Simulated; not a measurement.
# TmPb3, PBE: a self-consistent calculation at fixed positions

Program: an electronic-structure code (development build), plane waves with its own PAW datasets. The cell matches entry 1522333 of the Crystallography Open Database, at 1.007 times its volume per atom.

## Input

Lengths are in Å, energies in eV and positions fractional. Keys for the starting density, mixing and convergence are left out.

```yaml
crystal:
  lattice:
    - [4.805684, 0.0, 0.0]
    - [0.0, 4.805684, 0.0]
    - [0.0, 0.0, 4.805684]
  atoms:
    - { symbol: Tm, position: [0.0, 0.0, 0.0] }
    - { symbol: Pb, position: [0.0, 0.5, 0.5] }
    - { symbol: Pb, position: [0.5, 0.0, 0.5] }
    - { symbol: Pb, position: [0.5, 0.5, 0.0] }
kpoints:
  mp_grid: { grid: [4, 4, 4], shift: [0.0, 0.0, 0.0] }
magnetization:
  spin_polarized: false
scf:
  occupations: { method: fermi_dirac }
  lower_state_search: "off"
hamiltonian:
  pseudopotentials: { kind: paw }
  xc: pbe
basis:
  ecutwfc: 420
```

## Result

- Free energy: -48631.9082 eV per cell, -12157.9771 eV per atom (its zero depends on the PAW datasets)
- Energy extrapolated to zero smearing: -48631.7315 eV per cell
- Valence electrons: 65
- k-points at the start of the run: 10
- Spin: not polarised

Electrons near each atom are the smooth valence density's integral over a sphere (radii in Å: Tm 1.40, Pb 1.40). The spheres may overlap, only waves up to 11 Å⁻¹ are summed, and the values aren't ionic charges.

| Atom | Electrons |
|---|---|
| Tm 1 | 20.88 |
| Pb 2 | 12.05 |
| Pb 3 | 12.05 |
| Pb 4 | 12.05 |

Long-wave Fourier components of the smooth valence density, as its integral over the cell times exp(-iG·r), in electrons:

| h k l | d, Å | Re | Im |
|---|---|---|---|
| 0 0 1 | 4.806 | 8.64 | 0.00 |
| 0 1 0 | 4.806 | 8.64 | 0.00 |
| 1 0 0 | 4.806 | 8.64 | 0.00 |
| 0 1 1 | 3.398 | 8.37 | 0.00 |
| 0 1 -1 | 3.398 | 8.37 | 0.00 |
| 1 0 1 | 3.398 | 8.37 | 0.00 |
| 1 0 -1 | 3.398 | 8.37 | 0.00 |
| 1 1 0 | 3.398 | 8.37 | 0.00 |
| 1 -1 0 | 3.398 | 8.37 | 0.00 |
| 1 1 1 | 2.775 | 35.6 | 0.00 |
| 1 1 -1 | 2.775 | 35.6 | 0.00 |
| 1 -1 1 | 2.775 | 35.6 | 0.00 |
| 1 -1 -1 | 2.775 | 35.6 | 0.00 |
| 0 0 2 | 2.403 | 30.7 | 0.00 |

This state isn't known to be the ground state.
